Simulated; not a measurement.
# Te2SrSi2, a composed functional: a self-consistent calculation at fixed positions

Program: an electronic-structure code (development build), plane waves with its own PAW datasets. The cell is a known structure type with other elements put in, at an estimated volume. It was generated, and needn't be a real material.

## Input

Lengths are in Å, energies in eV and positions fractional. Keys for the starting density, mixing and convergence are left out.

```yaml
crystal:
  lattice:
    - [0.0, 4.726815, 0.0]
    - [4.726815, 0.0, 0.0]
    - [2.363407, 2.363407, -5.48397]
  atoms:
    - { symbol: Te, position: [0.75, 0.25, 0.5] }
    - { symbol: Te, position: [0.25, 0.75, 0.5] }
    - { symbol: Sr, position: [0.0, 0.0, 0.0] }
    - { symbol: Si, position: [0.363, 0.363, 0.274] }
    - { symbol: Si, position: [0.637, 0.637, 0.726] }
kpoints:
  mp_grid: { grid: [4, 4, 4], shift: [0.0, 0.0, 0.0] }
magnetization:
  spin_polarized: false
scf:
  occupations: { method: fermi_dirac }
  lower_state_search: "off"
hamiltonian:
  pseudopotentials: { kind: paw }
  xc: { exchange: r2scan, correlation: pbe }
basis:
  ecutwfc: 500
```

## Result

- Free energy: -18820.2486 eV per cell, -3764.0497 eV per atom (its zero depends on the PAW datasets)
- Energy extrapolated to zero smearing: -18820.1984 eV per cell
- Valence electrons: 50
- k-points at the start of the run: 13
- Spin: not polarised

Electrons near each atom are the smooth valence density's integral over a sphere (radii in Å: Te 1.40, Sr 1.40, Si 1.40). The spheres may overlap, only waves up to 11 Å⁻¹ are summed, and the values aren't ionic charges.

| Atom | Electrons |
|---|---|
| Te 1 | 14.30 |
| Te 2 | 14.30 |
| Sr 3 | 7.97 |
| Si 4 | 3.27 |
| Si 5 | 3.27 |

Long-wave Fourier components of the smooth valence density, as its integral over the cell times exp(-iG·r), in electrons:

| h k l | d, Å | Re | Im |
|---|---|---|---|
| 0 0 1 | 5.484 | -20.0 | 0.00 |
| 0 1 0 | 4.341 | 3.56 | 0.00 |
| 0 1 1 | 4.341 | 3.56 | 0.00 |
| 1 0 0 | 4.341 | 3.56 | 0.00 |
| 1 0 1 | 4.341 | 3.56 | 0.00 |
| 1 1 1 | 3.342 | -12.5 | 0.00 |
| 1 -1 0 | 3.342 | -12.5 | 0.00 |
| 0 1 2 | 2.892 | 5.88 | 0.00 |
| 0 1 -1 | 2.892 | 5.88 | 0.00 |
| 1 0 2 | 2.892 | 5.88 | 0.00 |
| 1 0 -1 | 2.892 | 5.88 | 0.00 |
| 1 -1 1 | 2.854 | 22.0 | 0.00 |
| 1 -1 -1 | 2.854 | 22.0 | 0.00 |
| 1 1 0 | 2.854 | 22.0 | 0.00 |

This state isn't known to be the ground state.
